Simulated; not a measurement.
# Ba2F2Cu2Sb2, PBEsol: a self-consistent calculation at fixed positions

Program: an electronic-structure code (development build), plane waves with its own PAW datasets. The cell is a known structure type with other elements put in, at an estimated volume. It was generated, and needn't be a real material.

## Input

Lengths are in Å, energies in eV and positions fractional. Keys for the starting density, mixing and convergence are left out.

```yaml
crystal:
  lattice:
    - [4.47049296, 0.0, 0.0]
    - [0.0, 4.47049296, 0.0]
    - [0.0, 0.0, 9.84972961]
  atoms:
    - { symbol: Ba, position: [0.75, 0.75, 0.35079] }
    - { symbol: Ba, position: [0.25, 0.25, 0.64921] }
    - { symbol: F, position: [0.25, 0.75, 0.5] }
    - { symbol: F, position: [0.75, 0.25, 0.5] }
    - { symbol: Cu, position: [0.25, 0.75, 0.0], spin: 1, spin_axis: [0.0, 0.0, 1.0] }
    - { symbol: Cu, position: [0.75, 0.25, 0.0], spin: 1, spin_axis: [0.0, 0.0, 1.0] }
    - { symbol: Sb, position: [0.25, 0.25, 0.16604] }
    - { symbol: Sb, position: [0.75, 0.75, 0.83396] }
kpoints:
  mp_grid: { grid: [4, 4, 2], shift: [0.0, 0.0, 0.0] }
magnetization:
  noncollinear: true
  spin_orbit: false
scf:
  occupations: { method: fermi_dirac }
hamiltonian:
  pseudopotentials: { kind: paw }
  xc: pbesol
basis:
  ecutwfc: 420
```

## Result

- Free energy: -39327.2839 eV per cell, -4915.9105 eV per atom (its zero depends on the PAW datasets)
- Energy extrapolated to zero smearing: -39327.2158 eV per cell
- Valence electrons: 102
- k-points at the start of the run: 12
- Spin: spinor wavefunctions, with every site's spin moment under 0.01 μB

Electrons near each atom are the smooth valence density's integral over a sphere (radii in Å: Ba 1.40, F 0.96, Cu 1.40, Sb 1.40). The spheres may overlap, only waves up to 11 Å⁻¹ are summed, and the values aren't ionic charges.

| Atom | Electrons |
|---|---|
| Ba 1 | 7.35 |
| Ba 2 | 7.35 |
| F 3 | 6.68 |
| F 4 | 6.68 |
| Cu 5 | 18.29 |
| Cu 6 | 18.29 |
| Sb 7 | 13.08 |
| Sb 8 | 13.08 |

Long-wave Fourier components of the smooth valence density, as its integral over the cell times exp(-iG·r), in electrons:

| h k l | d, Å | Re | Im |
|---|---|---|---|
| 0 0 1 | 9.850 | 27.0 | 0.00 |
| 0 0 2 | 4.925 | 31.3 | 0.00 |
| 0 1 1 | 4.071 | -10.5 | 0.00 |
| 0 1 -1 | 4.071 | 10.5 | 0.00 |
| 1 0 1 | 4.071 | -10.5 | 0.00 |
| 1 0 -1 | 4.071 | 10.5 | 0.00 |
| 0 1 2 | 3.310 | -24.3 | 0.00 |
| 0 1 -2 | 3.310 | 24.3 | 0.00 |
| 1 0 2 | 3.310 | -24.3 | 0.00 |
| 1 0 -2 | 3.310 | 24.3 | 0.00 |
| 0 0 3 | 3.283 | 7.16 | 0.00 |
| 1 1 0 | 3.161 | 15.1 | 0.00 |
| 1 -1 0 | 3.161 | -15.1 | 0.00 |
| 1 1 1 | 3.010 | 13.2 | 0.00 |

This state isn't known to be the ground state.
